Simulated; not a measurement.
# Ca2H2Br2, r2SCAN: a self-consistent calculation at fixed positions

Program: an electronic-structure code (development build), plane waves with its own PAW datasets. The cell matches entry 9009166 of the Crystallography Open Database, at 1.041 times its volume per atom.

## Input

Lengths are in Å, energies in eV and positions fractional. Keys for the starting density, mixing and convergence are left out.

```yaml
crystal:
  lattice:
    - [3.9099891, 0.0, 0.0]
    - [0.0, 3.9099891, 0.0]
    - [0.0, 0.0, 8.01760596]
  atoms:
    - { symbol: Ca, position: [0.0, 0.5, 0.14] }
    - { symbol: Ca, position: [0.5, 0.0, 0.86] }
    - { symbol: H, position: [0.0, 0.0, 0.0] }
    - { symbol: H, position: [0.5, 0.5, 0.0] }
    - { symbol: Br, position: [0.0, 0.5, 0.67] }
    - { symbol: Br, position: [0.5, 0.0, 0.33] }
kpoints:
  mp_grid: { grid: [5, 5, 3], shift: [0.5, 0.5, 0.0] }
magnetization:
  spin_polarized: false
scf:
  occupations: { method: fermi_dirac }
  lower_state_search: "off"
hamiltonian:
  pseudopotentials: { kind: paw }
  xc: r2scan
basis:
  ecutwfc: 500
```

## Result

- Free energy: -9269.9150 eV per cell, -1544.9858 eV per atom (its zero depends on the PAW datasets)
- Energy extrapolated to zero smearing: -9269.9150 eV per cell
- Valence electrons: 36
- k-points at the start of the run: 12
- Spin: not polarised

Electrons near each atom are the smooth valence density's integral over a sphere (radii in Å: Ca 1.40, H 0.66, Br 1.40). The spheres may overlap, only waves up to 11 Å⁻¹ are summed, and the values aren't ionic charges.

| Atom | Electrons |
|---|---|
| Ca 1 | 8.39 |
| Ca 2 | 8.39 |
| H 3 | 0.70 |
| H 4 | 0.70 |
| Br 5 | 6.11 |
| Br 6 | 6.11 |

Long-wave Fourier components of the smooth valence density, as its integral over the cell times exp(-iG·r), in electrons:

| h k l | d, Å | Re | Im |
|---|---|---|---|
| 0 0 1 | 8.018 | 7.29 | 0.00 |
| 0 0 2 | 4.009 | -5.29 | 0.00 |
| 0 1 1 | 3.514 | 0.00 | 3.06 |
| 0 1 -1 | 3.514 | 0.00 | -3.06 |
| 1 0 1 | 3.514 | 0.00 | -3.06 |
| 1 0 -1 | 3.514 | 0.00 | 3.06 |
| 0 1 2 | 2.799 | 0.00 | 14.6 |
| 0 1 -2 | 2.799 | 0.00 | -14.6 |
| 1 0 2 | 2.799 | 0.00 | -14.6 |
| 1 0 -2 | 2.799 | 0.00 | 14.6 |
| 1 1 0 | 2.765 | -13.7 | 0.00 |
| 1 -1 0 | 2.765 | -13.7 | 0.00 |
| 0 0 3 | 2.672 | -3.02 | 0.00 |
| 1 1 1 | 2.614 | -2.85 | 0.00 |

This state isn't known to be the ground state.
